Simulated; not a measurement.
# Ir2Cr6, PBEsol: a self-consistent calculation at fixed positions

Program: an electronic-structure code (development build), plane waves with its own PAW datasets. The cell is a known structure type with other elements put in, then strained and with its atoms displaced. It was generated, and needn't be a real material.

## Input

Lengths are in Å, energies in eV and positions fractional. Keys for the starting density, mixing and convergence are left out.

```yaml
crystal:
  lattice:
    - [4.724188, -0.002941, -0.008201]
    - [-0.002941, 4.758769, 0.051655]
    - [-0.008201, 0.051655, 4.744696]
  atoms:
    - { symbol: Ir, position: [0.992995, 0.99185, 0.994002] }
    - { symbol: Ir, position: [0.506428, 0.4937, 0.489738] }
    - { symbol: Cr, position: [0.261315, 0.984432, 0.508725] }
    - { symbol: Cr, position: [0.496872, 0.762349, 0.981877] }
    - { symbol: Cr, position: [0.76351, 0.001484, 0.506169] }
    - { symbol: Cr, position: [0.493872, 0.254208, 0.00685] }
    - { symbol: Cr, position: [0.010225, 0.493686, 0.7632] }
    - { symbol: Cr, position: [0.009787, 0.499869, 0.24571] }
kpoints:
  mp_grid: { grid: [4, 4, 4], shift: [0.5, 0.0, 0.0] }
magnetization:
  spin_polarized: false
scf:
  occupations: { method: methfessel_paxton, width: 0.2405 }
  lower_state_search: "off"
hamiltonian:
  pseudopotentials: { kind: paw }
  xc: pbesol
basis:
  ecutwfc: 420
```

## Result

- Free energy: -43692.8253 eV per cell, -5461.6032 eV per atom (its zero depends on the PAW datasets)
- Energy extrapolated to zero smearing: -43692.8179 eV per cell
- Valence electrons: 118
- k-points at the start of the run: 32
- Spin: not polarised

Electrons near each atom are the smooth valence density's integral over a sphere (radii in Å: Ir 1.40, Cr 1.40). The spheres may overlap, only waves up to 11 Å⁻¹ are summed, and the values aren't ionic charges.

| Atom | Electrons |
|---|---|
| Ir 1 | 16.21 |
| Ir 2 | 16.16 |
| Cr 3 | 13.70 |
| Cr 4 | 13.72 |
| Cr 5 | 13.71 |
| Cr 6 | 13.69 |
| Cr 7 | 13.71 |
| Cr 8 | 13.70 |

Long-wave Fourier components of the smooth valence density, as its integral over the cell times exp(-iG·r), in electrons:

| h k l | d, Å | Re | Im |
|---|---|---|---|
| 0 1 0 | 4.758 | 0.54 | 0.69 |
| 0 0 1 | 4.744 | 1.26 | 1.54 |
| 1 0 0 | 4.724 | 0.12 | -1.03 |
| 0 1 1 | 3.397 | -0.01 | 2.22 |
| 1 -1 0 | 3.354 | 0.57 | 0.81 |
| 1 0 -1 | 3.353 | 2.60 | -0.98 |
| 1 1 0 | 3.350 | 2.26 | 1.87 |
| 1 0 1 | 3.342 | 2.99 | -0.24 |
| 0 1 -1 | 3.323 | 2.44 | -2.21 |
| 1 -1 -1 | 2.762 | 1.24 | 0.94 |
| 1 1 1 | 2.753 | -0.90 | 0.76 |
| 1 1 -1 | 2.720 | -4.49 | 1.22 |
| 1 -1 1 | 2.716 | -2.05 | 0.20 |
| 0 2 0 | 2.379 | 30.6 | 5.00 |

This state isn't known to be the ground state.
